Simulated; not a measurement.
# Ge4I4, r2SCAN: a self-consistent calculation at fixed positions

Program: an electronic-structure code (development build), plane waves with its own PAW datasets. The cell is a known structure type with other elements put in, then strained and with its atoms displaced. It was generated, and needn't be a real material.

## Input

Lengths are in Å, energies in eV and positions fractional. Keys for the starting density, mixing and convergence are left out.

```yaml
crystal:
  lattice:
    - [4.824633, -0.053194, 0.048067]
    - [2.492627, -7.28564, 0.044539]
    - [-0.071115, 0.020094, -7.066678]
  atoms:
    - { symbol: Ge, position: [0.370292, 0.194393, 0.472038] }
    - { symbol: Ge, position: [0.595536, 0.821043, 0.931893] }
    - { symbol: Ge, position: [0.547687, 0.817534, 0.53799] }
    - { symbol: Ge, position: [0.407844, 0.160904, 0.047329] }
    - { symbol: I, position: [0.023456, 0.883961, 0.247828] }
    - { symbol: I, position: [0.93845, 0.083496, 0.759181] }
    - { symbol: I, position: [0.205037, 0.581638, 0.727474] }
    - { symbol: I, position: [0.734718, 0.450536, 0.268266] }
kpoints:
  mp_grid: { grid: [4, 3, 3], shift: [0.5, 0.5, 0.5] }
magnetization:
  spin_polarized: false
scf:
  occupations: { method: fermi_dirac }
  lower_state_search: "off"
hamiltonian:
  pseudopotentials: { kind: paw }
  xc: r2scan
basis:
  ecutwfc: 500
```

## Result

- Free energy: -47321.0398 eV per cell, -5915.1300 eV per atom (its zero depends on the PAW datasets)
- Energy extrapolated to zero smearing: -47320.9544 eV per cell
- Valence electrons: 124
- k-points at the start of the run: 18
- Spin: not polarised

Electrons near each atom are the smooth valence density's integral over a sphere (radii in Å: Ge 1.40, I 1.40). The spheres may overlap, only waves up to 11 Å⁻¹ are summed, and the values aren't ionic charges.

| Atom | Electrons |
|---|---|
| Ge 1 | 12.40 |
| Ge 2 | 12.58 |
| Ge 3 | 12.49 |
| Ge 4 | 12.52 |
| I 5 | 15.05 |
| I 6 | 15.05 |
| I 7 | 15.03 |
| I 8 | 15.01 |

Long-wave Fourier components of the smooth valence density, as its integral over the cell times exp(-iG·r), in electrons:

| h k l | d, Å | Re | Im |
|---|---|---|---|
| 0 1 0 | 7.258 | 18.7 | 5.72 |
| 0 0 1 | 7.066 | -3.93 | 2.23 |
| 0 1 -1 | 5.076 | 12.8 | -3.67 |
| 0 1 1 | 5.049 | -0.78 | 3.36 |
| 1 1 0 | 4.607 | -6.24 | 1.16 |
| 1 0 0 | 4.547 | -10.4 | -1.25 |
| 1 1 -1 | 3.897 | 6.88 | 3.83 |
| 1 0 -1 | 3.854 | -9.75 | 3.55 |
| 1 1 1 | 3.823 | -9.42 | 1.51 |
| 1 0 1 | 3.794 | 11.6 | 6.45 |
| 0 2 0 | 3.629 | -3.40 | -1.80 |
| 0 0 2 | 3.533 | -10.7 | 1.24 |
| 1 2 0 | 3.454 | 0.92 | 4.92 |
| 1 -1 0 | 3.379 | 8.55 | -1.95 |

This state isn't known to be the ground state.
